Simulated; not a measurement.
# K2Te2Ag2, PBE: a self-consistent calculation at fixed positions

Program: an electronic-structure code (development build), plane waves with its own PAW datasets. The cell is a known structure type with other elements put in, at an estimated volume. It was generated, and needn't be a real material.

## Input

Lengths are in Å, energies in eV and positions fractional. Keys for the starting density, mixing and convergence are left out.

```yaml
crystal:
  lattice:
    - [3.318556, 4.142676, 0.0]
    - [3.318556, -4.142676, 0.0]
    - [0.0, 0.0, -6.818783]
  atoms:
    - { symbol: K, position: [0.3655, 0.6345, 0.75] }
    - { symbol: K, position: [0.6345, 0.3655, 0.25] }
    - { symbol: Te, position: [0.7847, 0.2153, 0.75] }
    - { symbol: Te, position: [0.2153, 0.7847, 0.25] }
    - { symbol: Ag, position: [0.0, 0.0, 0.0] }
    - { symbol: Ag, position: [0.0, 0.0, 0.5] }
kpoints:
  mp_grid: { grid: [4, 4, 3], shift: [0.0, 0.0, 0.5] }
magnetization:
  spin_polarized: false
scf:
  occupations: { method: fermi_dirac }
  lower_state_search: "off"
hamiltonian:
  pseudopotentials: { kind: paw }
  xc: pbe
basis:
  ecutwfc: 420
```

## Result

- Free energy: -32219.3754 eV per cell, -5369.8959 eV per atom (its zero depends on the PAW datasets)
- Energy extrapolated to zero smearing: -32219.3754 eV per cell
- Valence electrons: 88
- k-points at the start of the run: 14
- Spin: not polarised

Electrons near each atom are the smooth valence density's integral over a sphere (radii in Å: K 1.40, Te 1.40, Ag 1.40). The spheres may overlap, only waves up to 11 Å⁻¹ are summed, and the values aren't ionic charges.

| Atom | Electrons |
|---|---|
| K 1 | 7.85 |
| K 2 | 7.85 |
| Te 3 | 14.35 |
| Te 4 | 14.35 |
| Ag 5 | 18.25 |
| Ag 6 | 18.25 |

Long-wave Fourier components of the smooth valence density, as the integral over the cell of the density times exp(-iG·r), in electrons:

| h k l | d, Å | Re | Im |
|---|---|---|---|
| 0 1 0 | 5.180 | 29.1 | 0.00 |
| 1 0 0 | 5.180 | 29.1 | 0.00 |
| 1 -1 0 | 4.143 | 7.05 | 0.00 |
| 0 1 1 | 4.125 | 13.7 | 0.00 |
| 0 1 -1 | 4.125 | -13.7 | 0.00 |
| 1 0 1 | 4.125 | -13.7 | 0.00 |
| 1 0 -1 | 4.125 | 13.7 | 0.00 |
| 1 -1 1 | 3.541 | -20.5 | 0.00 |
| 1 -1 -1 | 3.541 | 20.5 | 0.00 |
| 0 0 2 | 3.409 | -4.79 | 0.00 |
| 1 1 0 | 3.319 | 58.1 | 0.00 |
| 0 1 2 | 2.848 | 26.9 | 0.00 |
| 0 1 -2 | 2.848 | 26.9 | 0.00 |
| 1 0 2 | 2.848 | 26.9 | 0.00 |

This state isn't known to be the ground state.
